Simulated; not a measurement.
# TiPt, r2SCAN: a self-consistent calculation at fixed positions

Program: an electronic-structure code (development build), plane waves with its own PAW datasets. The cell is a known structure type with other elements put in, then strained and with its atoms displaced. It was generated, and needn't be a real material.

## Input

Lengths are in Å, energies in eV and positions fractional. Keys for the starting density, mixing and convergence are left out.

```yaml
crystal:
  lattice:
    - [3.16485, -0.005044, -0.006056]
    - [-0.005044, 3.1603, -0.006799]
    - [-0.006056, -0.006799, 3.168875]
  atoms:
    - { symbol: Ti, position: [0.519252, 0.511034, 0.524242] }
    - { symbol: Pt, position: [0.99038, 0.037428, 0.990059] }
kpoints:
  mp_grid: { grid: [6, 6, 6], shift: [0.5, 0.5, 0.5] }
magnetization:
  spin_polarized: false
scf:
  occupations: { method: fermi_dirac, width: 0.0131 }
  lower_state_search: "off"
hamiltonian:
  pseudopotentials: { kind: paw }
  xc: r2scan
basis:
  ecutwfc: 500
```

## Result

- Free energy: -15042.8025 eV per cell, -7521.4013 eV per atom (its zero depends on the PAW datasets)
- Energy extrapolated to zero smearing: -15042.8021 eV per cell
- Valence electrons: 30
- k-points at the start of the run: 108
- Spin: not polarised

Electrons near each atom are the smooth valence density's integral over a sphere (radii in Å: Ti 1.40, Pt 1.40). The spheres may overlap, only waves up to 11 Å⁻¹ are summed, and the values aren't ionic charges.

| Atom | Electrons |
|---|---|
| Ti 1 | 10.94 |
| Pt 2 | 17.18 |

Long-wave Fourier components of the smooth valence density, as the integral over the cell of the density times exp(-iG·r), in electrons:

| h k l | d, Å | Re | Im |
|---|---|---|---|
| 0 0 1 | 3.169 | 3.96 | 1.90 |
| 1 0 0 | 3.165 | 3.92 | 1.63 |
| 0 1 0 | 3.160 | 3.58 | -2.17 |
| 1 0 -1 | 2.244 | 13.1 | 0.16 |
| 0 1 -1 | 2.243 | 12.8 | -1.79 |
| 1 -1 0 | 2.240 | 12.8 | 1.95 |
| 1 0 1 | 2.235 | 12.8 | -0.53 |
| 0 1 1 | 2.233 | 12.8 | -2.50 |
| 1 1 0 | 2.233 | 12.8 | -2.35 |
| 1 1 -1 | 1.830 | 0.91 | -1.08 |
| 1 -1 1 | 1.829 | 0.80 | 2.72 |
| 1 -1 -1 | 1.829 | 0.93 | 0.80 |
| 1 1 1 | 1.820 | 1.24 | 0.83 |
| 0 0 2 | 1.584 | 7.00 | -0.50 |

This state isn't known to be the ground state.
